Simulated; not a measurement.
# Nd2Ta2O6, a composed functional: a self-consistent calculation at fixed positions

Program: an electronic-structure code (development build), plane waves with its own PAW datasets. The cell is a known structure type with other elements put in, at an estimated volume. It was generated, and needn't be a real material.

## Input

Lengths are in Å, energies in eV and positions fractional. Keys for the starting density, mixing and convergence are left out.

```yaml
crystal:
  lattice:
    - [2.88458642, 4.99624414, 0.0]
    - [-2.88458642, 4.99624414, 0.0]
    - [0.0, -3.33082976, 5.14270152]
  atoms:
    - { symbol: Nd, position: [0.2808, 0.2808, 0.8424] }
    - { symbol: Nd, position: [0.7808, 0.7808, 0.3424] }
    - { symbol: Ta, position: [0.0009, 0.0009, 0.0027] }
    - { symbol: Ta, position: [0.5009, 0.5009, 0.5027] }
    - { symbol: O, position: [0.11927, 0.3637, 0.2094] }
    - { symbol: O, position: [0.72643, 0.11927, 0.2094] }
    - { symbol: O, position: [0.3637, 0.72643, 0.2094] }
    - { symbol: O, position: [0.22643, 0.8637, 0.7094] }
    - { symbol: O, position: [0.8637, 0.61927, 0.7094] }
    - { symbol: O, position: [0.61927, 0.22643, 0.7094] }
kpoints:
  mp_grid: { grid: [4, 4, 4], shift: [0.0, 0.0, 0.0] }
magnetization:
  spin_polarized: false
scf:
  occupations: { method: methfessel_paxton, width: 0.0103 }
  lower_state_search: "off"
hamiltonian:
  pseudopotentials: { kind: paw }
  xc:
    exchange: { pbe: { weight: 1.0, kappa: 0.474, mu: 0.1148 } }
    correlation: { pbe: { weight: 1.0, beta: 0.0826 } }
basis:
  ecutwfc: 420
```

## Result

- Free energy: -37287.6350 eV per cell, -3728.7635 eV per atom (its zero depends on the PAW datasets)
- Energy extrapolated to zero smearing: -37287.6350 eV per cell
- Valence electrons: 90
- k-points at the start of the run: 13
- Spin: not polarised

Electrons near each atom are the smooth valence density's integral over a sphere (radii in Å: Nd 1.40, Ta 1.40, O 0.95). The spheres may overlap, only waves up to 11 Å⁻¹ are summed, and the values aren't ionic charges.

| Atom | Electrons |
|---|---|
| Nd 1 | 11.66 |
| Nd 2 | 11.66 |
| Ta 3 | 11.09 |
| Ta 4 | 11.09 |
| O 5 | 5.63 |
| O 6 | 5.63 |
| O 7 | 5.63 |
| O 8 | 5.63 |
| O 9 | 5.63 |
| O 10 | 5.63 |

Long-wave Fourier components of the smooth valence density, as its integral over the cell times exp(-iG·r), in electrons:

| h k l | d, Å | Re | Im |
|---|---|---|---|
| 1 1 0 | 4.194 | 4.93 | 8.67 |
| 0 1 -1 | 4.194 | 4.93 | -8.67 |
| 1 0 -1 | 4.194 | 4.93 | -8.67 |
| 0 1 1 | 3.053 | 18.7 | -10.2 |
| 1 0 1 | 3.053 | 18.7 | -10.2 |
| 1 1 -2 | 3.053 | 18.7 | 10.2 |
| 1 2 -1 | 2.885 | 12.7 | 0.00 |
| 1 -1 0 | 2.885 | 12.7 | 0.00 |
| 2 1 -1 | 2.885 | 12.7 | 0.00 |
| 0 0 2 | 2.571 | -14.4 | -2.27 |
| 1 2 0 | 2.516 | 17.9 | 4.69 |
| 2 1 0 | 2.516 | -17.9 | -4.69 |
| 1 2 -2 | 2.516 | -17.9 | 4.69 |
| 1 -1 1 | 2.516 | 17.9 | 4.69 |

This state isn't known to be the ground state.
